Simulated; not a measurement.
# WCr2Cl6, a composed functional: a self-consistent calculation at fixed positions

Program: an electronic-structure code (development build), plane waves with its own PAW datasets. The cell is a known structure type with other elements put in, at an estimated volume. It was generated, and needn't be a real material.

## Input

Lengths are in Å, energies in eV and positions fractional. Keys for the starting density, mixing and convergence are left out.

```yaml
crystal:
  lattice:
    - [0.0, 4.612231, 4.612231]
    - [4.612231, 0.0, 4.612231]
    - [4.612231, 4.612231, 0.0]
  atoms:
    - { symbol: W, position: [0.0, 0.0, 0.0] }
    - { symbol: Cr, position: [0.25, 0.25, 0.25] }
    - { symbol: Cr, position: [0.75, 0.75, 0.75] }
    - { symbol: Cl, position: [0.237, 0.763, 0.763] }
    - { symbol: Cl, position: [0.763, 0.237, 0.763] }
    - { symbol: Cl, position: [0.763, 0.237, 0.237] }
    - { symbol: Cl, position: [0.237, 0.763, 0.237] }
    - { symbol: Cl, position: [0.763, 0.763, 0.237] }
    - { symbol: Cl, position: [0.237, 0.237, 0.763] }
kpoints:
  mp_grid: { grid: [4, 4, 4], shift: [0.0, 0.0, 0.0] }
magnetization:
  spin_polarized: false
scf:
  occupations: { method: fermi_dirac }
  lower_state_search: "off"
hamiltonian:
  pseudopotentials: { kind: paw }
  xc: { exchange: rpw86, correlation: lyp }
basis:
  ecutwfc: 420
```

## Result

- Free energy: -23820.3858 eV per cell, -2646.7095 eV per atom (its zero depends on the PAW datasets)
- Energy extrapolated to zero smearing: -23819.8542 eV per cell
- Valence electrons: 84
- k-points at the start of the run: 8
- Spin: not polarised

Electrons near each atom are the smooth valence density's integral over a sphere (radii in Å: W 1.40, Cr 1.40, Cl 1.28). The spheres may overlap, only waves up to 11 Å⁻¹ are summed, and the values aren't ionic charges.

| Atom | Electrons |
|---|---|
| W 1 | 13.44 |
| Cr 2 | 12.59 |
| Cr 3 | 12.59 |
| Cl 4 | 6.40 |
| Cl 5 | 6.40 |
| Cl 6 | 6.40 |
| Cl 7 | 6.40 |
| Cl 8 | 6.40 |
| Cl 9 | 6.40 |

Long-wave Fourier components of the smooth valence density, as its integral over the cell times exp(-iG·r), in electrons:

| h k l | d, Å | Re | Im |
|---|---|---|---|
| 0 0 1 | 5.326 | 13.8 | 0.00 |
| 0 1 0 | 5.326 | 13.8 | 0.00 |
| 1 0 0 | 5.326 | 13.8 | 0.00 |
| 1 1 1 | 5.326 | 13.8 | 0.00 |
| 0 1 1 | 4.612 | -1.96 | 0.00 |
| 1 0 1 | 4.612 | -1.96 | 0.00 |
| 1 1 0 | 4.612 | -1.96 | 0.00 |
| 0 1 -1 | 3.261 | 20.0 | 0.00 |
| 1 0 -1 | 3.261 | 20.0 | 0.00 |
| 1 1 2 | 3.261 | 20.0 | 0.00 |
| 1 2 1 | 3.261 | 20.0 | 0.00 |
| 1 -1 0 | 3.261 | 20.0 | 0.00 |
| 2 1 1 | 3.261 | 20.0 | 0.00 |
| 0 1 2 | 2.781 | 6.23 | 0.00 |

This state isn't known to be the ground state.
